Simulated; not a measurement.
# As4Pa2, r2SCAN: a self-consistent calculation at fixed positions

Program: an electronic-structure code (development build), plane waves with its own PAW datasets. The cell matches entry 8000223 of the Crystallography Open Database, at 1.028 times its volume per atom.

## Input

Lengths are in Å, energies in eV and positions fractional. Keys for the starting density, mixing and convergence are left out.

```yaml
crystal:
  lattice:
    - [4.00407, 0.0, 0.0]
    - [0.0, 4.00407, 0.0]
    - [0.0, 0.0, 8.200876]
  atoms:
    - { symbol: As, position: [0.0, 0.5, 0.33] }
    - { symbol: As, position: [0.5, 0.0, 0.67] }
    - { symbol: As, position: [0.0, 0.0, 0.0] }
    - { symbol: As, position: [0.5, 0.5, 0.0] }
    - { symbol: Pa, position: [0.0, 0.5, 0.735] }
    - { symbol: Pa, position: [0.5, 0.0, 0.265] }
kpoints:
  mp_grid: { grid: [5, 5, 3], shift: [0.5, 0.5, 0.0] }
magnetization:
  spin_polarized: false
scf:
  occupations: { method: fermi_dirac }
  lower_state_search: "off"
hamiltonian:
  pseudopotentials: { kind: paw }
  xc: r2scan
basis:
  ecutwfc: 500
```

## Result

- Free energy: -46779.4422 eV per cell, -7796.5737 eV per atom (its zero depends on the PAW datasets)
- Energy extrapolated to zero smearing: -46779.3884 eV per cell
- Valence electrons: 86
- k-points at the start of the run: 12
- Spin: not polarised

Electrons near each atom are the smooth valence density's integral over a sphere (radii in Å: As 1.40, Pa 1.40). The spheres may overlap, only waves up to 11 Å⁻¹ are summed, and the values aren't ionic charges.

| Atom | Electrons |
|---|---|
| As 1 | 14.31 |
| As 2 | 14.31 |
| As 3 | 14.20 |
| As 4 | 14.20 |
| Pa 5 | 9.69 |
| Pa 6 | 9.69 |

Long-wave Fourier components of the smooth valence density, as its integral over the cell times exp(-iG·r), in electrons:

| h k l | d, Å | Re | Im |
|---|---|---|---|
| 0 0 1 | 8.201 | 12.5 | 0.00 |
| 0 0 2 | 4.100 | -3.30 | 0.00 |
| 0 1 1 | 3.598 | 0.00 | 7.49 |
| 0 1 -1 | 3.598 | 0.00 | -7.49 |
| 1 0 1 | 3.598 | 0.00 | -7.49 |
| 1 0 -1 | 3.598 | 0.00 | 7.49 |
| 0 1 2 | 2.865 | 0.00 | -15.1 |
| 0 1 -2 | 2.865 | 0.00 | 15.1 |
| 1 0 2 | 2.865 | 0.00 | 15.1 |
| 1 0 -2 | 2.865 | 0.00 | -15.1 |
| 1 1 0 | 2.831 | -8.21 | 0.00 |
| 1 -1 0 | 2.831 | -8.21 | 0.00 |
| 0 0 3 | 2.734 | 39.7 | 0.00 |
| 1 1 1 | 2.676 | 28.2 | 0.00 |

This state isn't known to be the ground state.
